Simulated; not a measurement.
# Cu4Cl4O2, PBE: a self-consistent calculation at fixed positions

Program: an electronic-structure code (development build), plane waves with its own PAW datasets. The cell is a slab in vacuum. It was generated, and needn't be a real material.

## Input

Lengths are in Å, energies in eV and positions fractional. Keys for the starting density, mixing and convergence are left out.

```yaml
crystal:
  lattice:
    - [5.977413, 0.0, 0.0]
    - [1.479412, -5.744253, 0.0]
    - [0.0, 0.0, 19.05713166]
  atoms:
    - { symbol: Cu, position: [0.15392, 0.847416, 0.55033362] }
    - { symbol: Cu, position: [0.149641, 0.352722, 0.54816084] }
    - { symbol: Cu, position: [0.898454, 0.601845, 0.4233865] }
    - { symbol: Cu, position: [0.405499, 0.59924, 0.42599868] }
    - { symbol: Cl, position: [0.150752, 0.097784, 0.4626185] }
    - { symbol: Cl, position: [0.651703, 0.602022, 0.5149343] }
    - { symbol: Cl, position: [0.647774, 0.101862, 0.38847718] }
    - { symbol: Cl, position: [0.651843, 0.094878, 0.58641007] }
    - { symbol: O, position: [0.155946, 0.098915, 0.61152282] }
    - { symbol: O, position: [0.15662, 0.594442, 0.48731679] }
kpoints:
  mp_grid: { grid: [3, 3, 1], shift: [0.5, 0.5, 0.0] }
magnetization:
  spin_polarized: false
scf:
  occupations: { method: fermi_dirac }
hamiltonian:
  pseudopotentials: { kind: paw }
  xc: pbe
basis:
  ecutwfc: 420
```

## Result

- Free energy: -31947.7510 eV per cell, -3194.7751 eV per atom (its zero depends on the PAW datasets)
- Energy extrapolated to zero smearing: -31947.5563 eV per cell
- Valence electrons: 116
- k-points at the start of the run: 5
- Spin: not polarised

Electrons near each atom are the smooth valence density's integral over a sphere (radii in Å: Cu 1.40, Cl 1.28, O 0.95). The spheres may overlap, only waves up to 11 Å⁻¹ are summed, and the values aren't ionic charges.

| Atom | Electrons |
|---|---|
| Cu 1 | 18.72 |
| Cu 2 | 18.82 |
| Cu 3 | 18.27 |
| Cu 4 | 18.40 |
| Cl 5 | 6.23 |
| Cl 6 | 6.20 |
| Cl 7 | 6.06 |
| Cl 8 | 5.98 |
| O 9 | 5.41 |
| O 10 | 5.69 |

Long-wave Fourier components of the smooth valence density, as the integral over the cell of the density times exp(-iG·r), in electrons:

| h k l | d, Å | Re | Im |
|---|---|---|---|
| 0 0 1 | 19.057 | -105 | -4.08 |
| 0 0 2 | 9.529 | 74.4 | 6.02 |
| 0 0 3 | 6.352 | -36.0 | -4.64 |
| 1 0 0 | 5.788 | 18.7 | -27.2 |
| 0 1 0 | 5.744 | -18.5 | 13.8 |
| 1 0 1 | 5.539 | -7.56 | 33.7 |
| 1 0 -1 | 5.539 | -28.9 | 19.2 |
| 0 1 1 | 5.500 | 28.1 | 0.17 |
| 0 1 -1 | 5.500 | 8.93 | -27.4 |
| 1 0 2 | 4.947 | -1.50 | -36.5 |
| 1 0 -2 | 4.947 | 34.3 | -11.9 |
| 0 1 2 | 4.920 | -34.3 | -11.2 |
| 0 1 -2 | 4.920 | -1.01 | 36.4 |
| 0 0 4 | 4.764 | 0.68 | 0.05 |

This state isn't known to be the ground state.
